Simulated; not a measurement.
# As16Zn16, a composed functional: a self-consistent calculation at fixed positions

Program: an electronic-structure code (development build), plane waves with its own PAW datasets. The cell is strained, with displaced atoms. It was generated, and needn't be a real material.

## Input

Lengths are in Å, energies in eV and positions fractional. Keys for the starting density, mixing and convergence are left out.

```yaml
crystal:
  lattice:
    - [11.302116, 0.260688, 0.354002]
    - [0.167158, 7.243258, -0.016119]
    - [0.235785, -0.016743, 7.213349]
  atoms:
    - { symbol: As, position: [0.070744, 0.057421, 0.13132] }
    - { symbol: As, position: [0.56972, 0.073738, 0.078622] }
    - { symbol: As, position: [0.172785, 0.935923, 0.604034] }
    - { symbol: As, position: [0.665473, 0.889498, 0.604764] }
    - { symbol: As, position: [0.309396, 0.389118, 0.880083] }
    - { symbol: As, position: [0.82764, 0.469924, 0.9234] }
    - { symbol: As, position: [0.442102, 0.593888, 0.398076] }
    - { symbol: As, position: [0.938698, 0.549644, 0.382508] }
    - { symbol: As, position: [0.448304, 0.952375, 0.884618] }
    - { symbol: As, position: [0.958125, 0.95555, 0.868632] }
    - { symbol: As, position: [0.309433, 0.036481, 0.40947] }
    - { symbol: As, position: [0.812335, 0.073203, 0.396889] }
    - { symbol: As, position: [0.197095, 0.55857, 0.106386] }
    - { symbol: As, position: [0.664108, 0.573799, 0.124791] }
    - { symbol: As, position: [0.077789, 0.423638, 0.584025] }
    - { symbol: As, position: [0.580378, 0.481014, 0.588348] }
    - { symbol: Zn, position: [0.299855, 0.63277, 0.63552] }
    - { symbol: Zn, position: [0.785424, 0.606569, 0.6464] }
    - { symbol: Zn, position: [0.497556, 0.377133, 0.134864] }
    - { symbol: Zn, position: [0.987126, 0.359138, 0.137484] }
    - { symbol: Zn, position: [0.028712, 0.862865, 0.343372] }
    - { symbol: Zn, position: [0.507909, 0.875206, 0.352118] }
    - { symbol: Zn, position: [0.248004, 0.137704, 0.866376] }
    - { symbol: Zn, position: [0.722282, 0.16673, 0.865678] }
    - { symbol: Zn, position: [0.232395, 0.393649, 0.406416] }
    - { symbol: Zn, position: [0.742299, 0.384759, 0.380075] }
    - { symbol: Zn, position: [0.034424, 0.654434, 0.881081] }
    - { symbol: Zn, position: [0.516931, 0.635004, 0.847885] }
    - { symbol: Zn, position: [0.458935, 0.126819, 0.616908] }
    - { symbol: Zn, position: [0.96396, 0.164073, 0.647652] }
    - { symbol: Zn, position: [0.277239, 0.87636, 0.145129] }
    - { symbol: Zn, position: [0.763596, 0.85876, 0.133224] }
kpoints:
  mp_grid: { grid: [2, 3, 3], shift: [0.5, 0.0, 0.0] }
magnetization:
  spin_polarized: false
scf:
  occupations: { method: fermi_dirac, width: 0.0397 }
  lower_state_search: "off"
hamiltonian:
  pseudopotentials: { kind: paw }
  xc: { exchange: { pbe: 0.8, slater: 0.2 }, correlation: pbe }
basis:
  ecutwfc: 420
```

## Result

- Free energy: -130076.2943 eV per cell, -4064.8842 eV per atom (its zero depends on the PAW datasets)
- Energy extrapolated to zero smearing: -130076.2889 eV per cell
- Valence electrons: 432
- k-points at the start of the run: 9
- Spin: not polarised

Electrons near each atom are the smooth valence density's integral over a sphere (radii in Å: As 1.40, Zn 1.40). The spheres may overlap, only waves up to 11 Å⁻¹ are summed, and the values aren't ionic charges.

| Atom | Electrons |
|---|---|
| As 1 | 14.37 |
| As 2 | 14.43 |
| As 3 | 14.34 |
| As 4 | 14.02 |
| As 5 | 14.56 |
| As 6 | 14.25 |
| As 7 | 14.50 |
| As 8 | 14.33 |
| As 9 | 14.41 |
| As 10 | 14.26 |
| As 11 | 14.52 |
| As 12 | 14.07 |
| As 13 | 14.21 |
| As 14 | 14.31 |
| As 15 | 14.42 |
| As 16 | 14.40 |
| Zn 17 | 11.41 |
| Zn 18 | 11.52 |
| Zn 19 | 11.36 |
| Zn 20 | 11.47 |
| Zn 21 | 11.48 |
| Zn 22 | 11.58 |
| Zn 23 | 11.78 |
| Zn 24 | 11.15 |
| Zn 25 | 11.58 |
| Zn 26 | 11.53 |
| Zn 27 | 11.26 |
| Zn 28 | 11.42 |
| Zn 29 | 11.31 |
| Zn 30 | 11.49 |
| Zn 31 | 11.39 |
| Zn 32 | 11.19 |

Long-wave Fourier components of the smooth valence density, as its integral over the cell times exp(-iG·r), in electrons:

| h k l | d, Å | Re | Im |
|---|---|---|---|
| 1 0 0 | 11.275 | -4.78 | -4.89 |
| 0 1 0 | 7.237 | -4.60 | 4.54 |
| 0 0 1 | 7.202 | -6.30 | -1.08 |
| 1 0 1 | 6.254 | 3.90 | -0.64 |
| 1 1 0 | 6.223 | -4.02 | -21.8 |
| 1 -1 0 | 5.966 | 0.40 | -0.70 |
| 1 0 -1 | 5.901 | -3.27 | 7.57 |
| 2 0 0 | 5.638 | 5.93 | -4.61 |
| 0 1 -1 | 5.122 | -0.10 | -8.63 |
| 0 1 1 | 5.088 | 12.0 | -3.80 |
| 1 1 1 | 4.779 | -6.22 | 6.91 |
| 1 -1 1 | 4.686 | -0.60 | -2.93 |
| 1 1 -1 | 4.641 | -1.29 | 22.5 |
| 2 0 1 | 4.584 | -2.52 | -7.13 |

This state isn't known to be the ground state.
